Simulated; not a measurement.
# Nb6Pt2, a composed functional: a self-consistent calculation at fixed positions

Program: an electronic-structure code (development build), plane waves with its own PAW datasets. The cell is strained, with displaced atoms. It was generated, and needn't be a real material.

## Input

Lengths are in Å, energies in eV and positions fractional. Keys for the starting density, mixing and convergence are left out.

```yaml
crystal:
  lattice:
    - [5.09612, -0.043146, -0.033207]
    - [-0.043146, 5.129427, -0.042521]
    - [-0.033207, -0.042521, 5.107051]
  atoms:
    - { symbol: Nb, position: [0.248627, 0.005644, 0.503682] }
    - { symbol: Nb, position: [0.506015, 0.748595, 0.998932] }
    - { symbol: Nb, position: [0.743102, 0.01184, 0.492065] }
    - { symbol: Nb, position: [0.501649, 0.24237, 0.995021] }
    - { symbol: Nb, position: [0.99538, 0.497174, 0.745355] }
    - { symbol: Nb, position: [0.000469, 0.499505, 0.252468] }
    - { symbol: Pt, position: [0.996489, 0.001193, 0.996007] }
    - { symbol: Pt, position: [0.501758, 0.506262, 0.508756] }
kpoints:
  mp_grid: { grid: [4, 4, 4], shift: [0.0, 0.5, 0.5] }
magnetization:
  spin_polarized: false
scf:
  occupations: { method: cold, width: 0.0262 }
  lower_state_search: "off"
hamiltonian:
  pseudopotentials: { kind: paw }
  xc: { exchange: r2scan, correlation: pbe }
basis:
  ecutwfc: 500
```

## Result

- Free energy: -52451.1039 eV per cell, -6556.3880 eV per atom (its zero depends on the PAW datasets)
- Energy extrapolated to zero smearing: -52451.1037 eV per cell
- Valence electrons: 114
- k-points at the start of the run: 32
- Spin: not polarised

Electrons near each atom are the smooth valence density's integral over a sphere (radii in Å: Nb 1.40, Pt 1.40). The spheres may overlap, only waves up to 11 Å⁻¹ are summed, and the values aren't ionic charges.

| Atom | Electrons |
|---|---|
| Nb 1 | 11.55 |
| Nb 2 | 11.55 |
| Nb 3 | 11.57 |
| Nb 4 | 11.57 |
| Nb 5 | 11.57 |
| Nb 6 | 11.55 |
| Pt 7 | 17.27 |
| Pt 8 | 17.28 |

Long-wave Fourier components of the smooth valence density, as the integral over the cell of the density times exp(-iG·r), in electrons:

| h k l | d, Å | Re | Im |
|---|---|---|---|
| 0 1 0 | 5.128 | 0.37 | -0.86 |
| 0 0 1 | 5.106 | -0.42 | 1.31 |
| 1 0 0 | 5.095 | -0.35 | 1.25 |
| 0 1 -1 | 3.649 | 9.33 | 0.90 |
| 1 -1 0 | 3.646 | 8.17 | 0.64 |
| 1 0 -1 | 3.631 | 8.46 | 1.23 |
| 0 1 1 | 3.588 | 9.82 | -0.25 |
| 1 1 0 | 3.584 | 8.30 | -0.83 |
| 1 0 1 | 3.583 | 9.05 | -0.14 |
| 1 -1 1 | 2.970 | 1.48 | 0.96 |
| 1 -1 -1 | 2.964 | -0.01 | -0.84 |
| 1 1 -1 | 2.963 | -0.81 | -0.13 |
| 1 1 1 | 2.905 | 0.51 | 1.53 |
| 0 2 0 | 2.564 | 29.7 | -2.48 |

This state isn't known to be the ground state.
